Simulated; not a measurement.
# Pb4Se4Pd6, a composed functional: a self-consistent calculation at fixed positions

Program: an electronic-structure code (development build), plane waves with its own PAW datasets. The cell is a known structure type with other elements put in, then strained and with its atoms displaced. It was generated, and needn't be a real material.

## Input

Lengths are in Å, energies in eV and positions fractional. Keys for the starting density, mixing and convergence are left out.

```yaml
crystal:
  lattice:
    - [8.490505, 0.025894, 0.012039]
    - [0.017881, 5.840656, 0.015937]
    - [0.008844, 0.016955, 6.144221]
  atoms:
    - { symbol: Pb, position: [0.250705, 0.757588, 0.805239] }
    - { symbol: Pb, position: [0.761728, 0.262427, 0.188423] }
    - { symbol: Pb, position: [0.236047, 0.235655, 0.266105] }
    - { symbol: Pb, position: [0.755933, 0.759089, 0.736313] }
    - { symbol: Se, position: [0.959701, 0.263481, 0.665411] }
    - { symbol: Se, position: [0.545936, 0.26716, 0.655] }
    - { symbol: Se, position: [0.454577, 0.765713, 0.339719] }
    - { symbol: Se, position: [0.043706, 0.770258, 0.340099] }
    - { symbol: Pd, position: [0.247112, 0.242833, 0.78121] }
    - { symbol: Pd, position: [0.749261, 0.743137, 0.210255] }
    - { symbol: Pd, position: [0.988048, 0.003735, 0.006691] }
    - { symbol: Pd, position: [0.482959, 0.500187, 0.008] }
    - { symbol: Pd, position: [0.484391, 0.002612, 0.010757] }
    - { symbol: Pd, position: [0.995632, 0.519416, 0.979909] }
kpoints:
  mp_grid: { grid: [2, 3, 3], shift: [0.0, 0.5, 0.0] }
magnetization:
  spin_polarized: false
scf:
  occupations: { method: fermi_dirac }
  lower_state_search: "off"
hamiltonian:
  pseudopotentials: { kind: paw }
  xc:
    exchange: { pbe: { weight: 1.0, kappa: 0.769, mu: 0.1716 } }
    correlation: lda
basis:
  ecutwfc: 420
```

## Result

- Free energy: -111537.6562 eV per cell, -7966.9754 eV per atom (its zero depends on the PAW datasets)
- Energy extrapolated to zero smearing: -111537.5756 eV per cell
- Valence electrons: 228
- k-points at the start of the run: 10
- Spin: not polarised

Electrons near each atom are the smooth valence density's integral over a sphere (radii in Å: Pb 1.40, Se 1.40, Pd 1.40). The spheres may overlap, only waves up to 11 Å⁻¹ are summed, and the values aren't ionic charges.

| Atom | Electrons |
|---|---|
| Pb 1 | 12.04 |
| Pb 2 | 12.02 |
| Pb 3 | 11.93 |
| Pb 4 | 11.92 |
| Se 5 | 15.05 |
| Se 6 | 14.92 |
| Se 7 | 15.02 |
| Se 8 | 14.99 |
| Pd 9 | 17.34 |
| Pd 10 | 17.33 |
| Pd 11 | 17.46 |
| Pd 12 | 17.35 |
| Pd 13 | 17.38 |
| Pd 14 | 17.43 |

Long-wave Fourier components of the smooth valence density, as its integral over the cell times exp(-iG·r), in electrons:

| h k l | d, Å | Re | Im |
|---|---|---|---|
| 1 0 0 | 8.490 | 2.97 | -2.00 |
| 0 0 1 | 6.144 | 46.7 | -0.17 |
| 0 1 0 | 5.840 | 1.95 | 1.32 |
| 1 0 1 | 4.984 | 16.4 | 2.54 |
| 1 0 -1 | 4.971 | -14.7 | -2.73 |
| 1 1 0 | 4.826 | -14.7 | -3.81 |
| 1 -1 0 | 4.798 | 16.2 | -3.56 |
| 2 0 0 | 4.245 | 33.0 | 8.13 |
| 0 1 1 | 4.245 | 33.0 | -3.41 |
| 0 1 -1 | 4.222 | -33.6 | 6.85 |
| 1 1 1 | 3.806 | -8.04 | -0.87 |
| 1 -1 -1 | 3.787 | 5.09 | 2.17 |
| 1 1 -1 | 3.784 | -2.44 | 3.87 |
| 1 -1 1 | 3.776 | 4.37 | -1.66 |

This state isn't known to be the ground state.
